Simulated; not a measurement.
# YB6, PBEsol: a self-consistent calculation at fixed positions

Program: an electronic-structure code (development build), plane waves with its own PAW datasets. The cell is a known structure type with other elements put in, at an estimated volume, with no exact symmetry. It was generated, and needn't be a real material.

## Input

Lengths are in Å, energies in eV and positions fractional. Keys for the starting density, mixing and convergence are left out.

```yaml
crystal:
  lattice:
    - [4.0410635, 0.04658183, 0.02541325]
    - [0.04658183, 4.08346439, 0.01947191]
    - [0.02541325, 0.01947191, 4.04625508]
  atoms:
    - { symbol: "Y", position: [0.006284, 0.001405, 0.99901] }
    - { symbol: B, position: [0.204887, 0.496156, 0.501995] }
    - { symbol: B, position: [0.49158, 0.213278, 0.497388] }
    - { symbol: B, position: [0.789958, 0.499095, 0.511788] }
    - { symbol: B, position: [0.50586, 0.797031, 0.496565] }
    - { symbol: B, position: [0.501493, 0.502747, 0.203244] }
    - { symbol: B, position: [0.497006, 0.492299, 0.788645] }
kpoints:
  mp_grid: { grid: [5, 5, 5], shift: [0.0, 0.5, 0.5] }
magnetization:
  spin_polarized: false
scf:
  occupations: { method: methfessel_paxton, width: 0.0682 }
  lower_state_search: "off"
hamiltonian:
  pseudopotentials: { kind: paw }
  xc: pbesol
basis:
  ecutwfc: 420
```

## Result

- Free energy: -4713.4290 eV per cell, -673.3470 eV per atom (its zero depends on the PAW datasets)
- Energy extrapolated to zero smearing: -4713.4290 eV per cell
- Valence electrons: 29
- k-points at the start of the run: 63
- Spin: not polarised

Electrons near each atom are the smooth valence density's integral over a sphere (radii in Å: Y 1.40, B 1.15). The spheres may overlap, only waves up to 11 Å⁻¹ are summed, and the values aren't ionic charges.

| Atom | Electrons |
|---|---|
| Y 1 | 8.76 |
| B 2 | 3.84 |
| B 3 | 3.89 |
| B 4 | 3.86 |
| B 5 | 3.72 |
| B 6 | 3.77 |
| B 7 | 3.91 |

Long-wave Fourier components of the smooth valence density, as its integral over the cell times exp(-iG·r), in electrons:

| h k l | d, Å | Re | Im |
|---|---|---|---|
| 0 1 0 | 4.082 | -0.10 | -0.23 |
| 0 0 1 | 4.046 | -0.06 | 0.18 |
| 1 0 0 | 4.040 | -0.08 | -0.31 |
| 1 1 0 | 2.905 | 6.15 | -0.18 |
| 0 1 1 | 2.887 | 6.35 | -0.11 |
| 1 0 1 | 2.877 | 6.14 | -0.10 |
| 0 1 -1 | 2.860 | 6.07 | 0.16 |
| 1 0 -1 | 2.841 | 6.11 | -0.27 |
| 1 -1 0 | 2.839 | 6.23 | -0.23 |
| 1 1 1 | 2.377 | 5.41 | -0.15 |
| 1 1 -1 | 2.342 | 5.29 | -0.22 |
| 1 -1 1 | 2.327 | 5.07 | -0.05 |
| 1 -1 -1 | 2.322 | 4.85 | -0.12 |
| 0 2 0 | 2.041 | 4.35 | 0.11 |

This state isn't known to be the ground state.
